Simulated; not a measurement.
# Ag2As4CePr, PBE: a self-consistent calculation at fixed positions

Program: an electronic-structure code (development build), plane waves with its own PAW datasets. The cell is a crystal's, with a point defect. It was generated, and needn't be a real material.

## Input

Lengths are in Å, energies in eV and positions fractional. Keys for the starting density, mixing and convergence are left out.

```yaml
crystal:
  lattice:
    - [3.960571, 0.044665, -0.014151]
    - [0.044665, 3.994322, 0.085549]
    - [-0.03653, 0.220837, 9.935311]
  atoms:
    - { symbol: Ag, position: [0.763616, 0.249189, 0.994984] }
    - { symbol: Ag, position: [0.236632, 0.745114, 0.006537] }
    - { symbol: As, position: [0.253301, 0.244701, 0.174923] }
    - { symbol: As, position: [0.766439, 0.753129, 0.815995] }
    - { symbol: Ce, position: [0.275487, 0.18915, 0.733835] }
    - { symbol: Pr, position: [0.750395, 0.722741, 0.277904] }
    - { symbol: As, position: [0.770868, 0.213898, 0.50325] }
    - { symbol: As, position: [0.214506, 0.760243, 0.499442] }
kpoints:
  mp_grid: { grid: [5, 5, 2], shift: [0.0, 0.0, 0.0] }
magnetization:
  spin_polarized: false
scf:
  occupations: { method: fermi_dirac }
  lower_state_search: "off"
hamiltonian:
  pseudopotentials: { kind: paw }
  xc: pbe
basis:
  ecutwfc: 420
```

## Result

- Free energy: -48120.7703 eV per cell, -6015.0963 eV per atom (its zero depends on the PAW datasets)
- Energy extrapolated to zero smearing: -48120.4941 eV per cell
- Valence electrons: 123
- k-points at the start of the run: 26
- Spin: not polarised

Electrons near each atom are the smooth valence density's integral over a sphere (radii in Å: Ag 1.40, As 1.40, Ce 1.40, Pr 1.40). The spheres may overlap, only waves up to 11 Å⁻¹ are summed, and the values aren't ionic charges.

| Atom | Electrons |
|---|---|
| Ag 1 | 18.30 |
| Ag 2 | 18.31 |
| As 3 | 14.29 |
| As 4 | 14.33 |
| Ce 5 | 9.48 |
| Pr 6 | 10.52 |
| As 7 | 14.12 |
| As 8 | 14.13 |

Long-wave Fourier components of the smooth valence density, as its integral over the cell times exp(-iG·r), in electrons:

| h k l | d, Å | Re | Im |
|---|---|---|---|
| 0 0 1 | 9.928 | 16.8 | -0.47 |
| 0 0 2 | 4.964 | 24.8 | -0.13 |
| 0 1 0 | 3.991 | 4.87 | 1.70 |
| 1 0 0 | 3.960 | 6.55 | 1.26 |
| 0 1 1 | 3.760 | -9.88 | 2.01 |
| 1 0 -1 | 3.688 | 7.53 | -1.72 |
| 1 0 1 | 3.668 | -9.74 | -1.14 |
| 0 1 -1 | 3.648 | 3.25 | -4.96 |
| 0 0 3 | 3.309 | -10.4 | -1.23 |
| 0 1 2 | 3.179 | -16.4 | -2.64 |
| 1 0 -2 | 3.108 | 26.2 | -2.59 |
| 1 0 2 | 3.084 | -14.3 | -0.46 |
| 0 1 -2 | 3.046 | 18.6 | -0.85 |
| 1 1 0 | 2.843 | 15.0 | 2.17 |

This state isn't known to be the ground state.
